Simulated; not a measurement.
# Pr4As2O10, r2SCAN: a self-consistent calculation at fixed positions

Program: an electronic-structure code (development build), plane waves with its own PAW datasets. The cell is a known structure type with other elements put in, at an estimated volume. It was generated, and needn't be a real material.

## Input

Lengths are in Å, energies in eV and positions fractional. Keys for the starting density, mixing and convergence are left out.

```yaml
crystal:
  lattice:
    - [6.538245, 0.0, 0.0]
    - [1.718628, 7.327421, 0.0]
    - [-0.254195, -1.591339, 6.125707]
  atoms:
    - { symbol: Pr, position: [0.7499, 0.5008, 0.3925] }
    - { symbol: Pr, position: [0.2501, 0.4992, 0.6075] }
    - { symbol: Pr, position: [0.2647, 0.1869, 0.0214] }
    - { symbol: Pr, position: [0.7353, 0.8131, 0.9786] }
    - { symbol: As, position: [0.7518, 0.276, 0.8316] }
    - { symbol: As, position: [0.2482, 0.724, 0.1684] }
    - { symbol: O, position: [0.032, 0.14, 0.764] }
    - { symbol: O, position: [0.968, 0.86, 0.236] }
    - { symbol: O, position: [0.612, 0.125, 0.942] }
    - { symbol: O, position: [0.388, 0.875, 0.058] }
    - { symbol: O, position: [0.614, 0.333, 0.581] }
    - { symbol: O, position: [0.386, 0.667, 0.419] }
    - { symbol: O, position: [0.253, 0.498, 0.956] }
    - { symbol: O, position: [0.747, 0.502, 0.044] }
    - { symbol: O, position: [0.112, 0.302, 0.353] }
    - { symbol: O, position: [0.888, 0.698, 0.647] }
kpoints:
  mp_grid: { grid: [3, 3, 3], shift: [0.0, 0.0, 0.0] }
magnetization:
  spin_polarized: false
scf:
  occupations: { method: fermi_dirac }
  lower_state_search: standard
hamiltonian:
  pseudopotentials: { kind: paw }
  xc: r2scan
basis:
  ecutwfc: 500
```

## Result

- Free energy: -43217.4643 eV per cell, -2701.0915 eV per atom (its zero depends on the PAW datasets)
- Energy extrapolated to zero smearing: -43216.8576 eV per cell
- Valence electrons: 142
- k-points at the start of the run: 14
- Spin: not polarised

Electrons near each atom are the smooth valence density's integral over a sphere (radii in Å: Pr 1.40, As 1.40, O 0.95). The spheres may overlap, only waves up to 11 Å⁻¹ are summed, and the values aren't ionic charges.

| Atom | Electrons |
|---|---|
| Pr 1 | 10.54 |
| Pr 2 | 10.54 |
| Pr 3 | 10.52 |
| Pr 4 | 10.52 |
| As 5 | 14.83 |
| As 6 | 14.83 |
| O 7 | 5.65 |
| O 8 | 5.65 |
| O 9 | 5.73 |
| O 10 | 5.73 |
| O 11 | 5.71 |
| O 12 | 5.71 |
| O 13 | 5.74 |
| O 14 | 5.74 |
| O 15 | 5.69 |
| O 16 | 5.69 |

Long-wave Fourier components of the smooth valence density, as its integral over the cell times exp(-iG·r), in electrons:

| h k l | d, Å | Re | Im |
|---|---|---|---|
| 0 1 0 | 7.092 | -23.0 | 0.00 |
| 1 0 0 | 6.364 | 1.00 | 0.00 |
| 0 0 1 | 6.126 | 22.7 | 0.00 |
| 1 1 0 | 5.378 | 12.2 | 0.00 |
| 0 1 -1 | 5.349 | -2.97 | 0.00 |
| 1 0 1 | 4.456 | -25.4 | 0.00 |
| 1 1 -1 | 4.445 | 3.04 | 0.00 |
| 1 0 -1 | 4.372 | 12.6 | 0.00 |
| 1 -1 0 | 4.281 | -8.63 | 0.00 |
| 0 1 1 | 4.149 | 45.9 | 0.00 |
| 1 -1 1 | 3.816 | -10.7 | 0.00 |
| 1 1 1 | 3.731 | -16.0 | 0.00 |
| 0 2 0 | 3.546 | -21.0 | 0.00 |
| 0 2 -1 | 3.470 | -17.8 | 0.00 |

This state isn't known to be the ground state.
